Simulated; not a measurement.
# Ir4Sb4S4, LDA with spin-orbit coupling: a self-consistent calculation at fixed positions

Program: an electronic-structure code (development build), plane waves with its own PAW datasets. The cell matches entry 9001248 of the Crystallography Open Database, at 1.031 times its volume per atom.

## Input

Lengths are in Å, energies in eV and positions fractional. Keys for the starting density, mixing and convergence are left out.

```yaml
crystal:
  lattice:
    - [6.086379, 0.0, 0.0]
    - [0.0, 6.086379, 0.0]
    - [0.0, 0.0, 6.086379]
  atoms:
    - { symbol: Ir, position: [0.9933, 0.2612, 0.0022] }
    - { symbol: Ir, position: [0.0067, 0.7388, 0.5022] }
    - { symbol: Ir, position: [0.5067, 0.2612, 0.5022] }
    - { symbol: Ir, position: [0.4933, 0.7388, 0.0022] }
    - { symbol: Sb, position: [0.3776, 0.6276, 0.3776] }
    - { symbol: Sb, position: [0.6224, 0.3724, 0.8776] }
    - { symbol: Sb, position: [0.1224, 0.6276, 0.8776] }
    - { symbol: Sb, position: [0.8776, 0.3724, 0.3776] }
    - { symbol: S, position: [0.6224, 0.8724, 0.6224] }
    - { symbol: S, position: [0.3776, 0.1276, 0.1224] }
    - { symbol: S, position: [0.8776, 0.8724, 0.1224] }
    - { symbol: S, position: [0.1224, 0.1276, 0.6224] }
kpoints:
  mp_grid: { grid: [3, 3, 3], shift: [0.0, 0.0, 0.0] }
magnetization:
  noncollinear: true
  spin_orbit: true
scf:
  occupations: { method: fermi_dirac, width: 0.0345 }
hamiltonian:
  pseudopotentials: { kind: paw_fr }
  xc: lda
basis:
  ecutwfc: 420
```

## Result

- Free energy: -75611.5315 eV per cell, -6300.9610 eV per atom (its zero depends on the PAW datasets)
- Energy extrapolated to zero smearing: -75611.5315 eV per cell
- Valence electrons: 152
- k-points at the start of the run: 8
- Spin: spinor wavefunctions, with every site's spin moment under 0.01 μB

Electrons near each atom are the smooth valence density's integral over a sphere (radii in Å: Ir 1.40, Sb 1.40, S 1.32). The spheres may overlap, only waves up to 11 Å⁻¹ are summed, and the values aren't ionic charges.

| Atom | Electrons |
|---|---|
| Ir 1 | 16.24 |
| Ir 2 | 16.24 |
| Ir 3 | 16.24 |
| Ir 4 | 16.24 |
| Sb 5 | 13.49 |
| Sb 6 | 13.49 |
| Sb 7 | 13.49 |
| Sb 8 | 13.49 |
| S 9 | 5.30 |
| S 10 | 5.30 |
| S 11 | 5.30 |
| S 12 | 5.30 |

Long-wave Fourier components of the smooth valence density, as its integral over the cell times exp(-iG·r), in electrons:

| h k l | d, Å | Re | Im |
|---|---|---|---|
| 0 1 0 | 6.086 | -26.4 | 0.00 |
| 1 1 0 | 4.304 | 16.8 | 0.00 |
| 1 -1 0 | 4.304 | -16.8 | 0.00 |
| 1 1 1 | 3.514 | -10.3 | -25.9 |
| 1 1 -1 | 3.514 | 10.3 | -25.9 |
| 1 -1 1 | 3.514 | 10.3 | 25.9 |
| 1 -1 -1 | 3.514 | -10.3 | 25.9 |
| 0 0 2 | 3.043 | 42.0 | 24.1 |
| 0 2 0 | 3.043 | -41.5 | 0.00 |
| 2 0 0 | 3.043 | 41.8 | 0.00 |
| 0 1 2 | 2.722 | -3.40 | -28.4 |
| 0 1 -2 | 2.722 | -3.40 | 28.4 |
| 1 2 0 | 2.722 | -28.8 | 0.00 |
| 1 -2 0 | 2.722 | 28.8 | 0.00 |

This state isn't known to be the ground state.
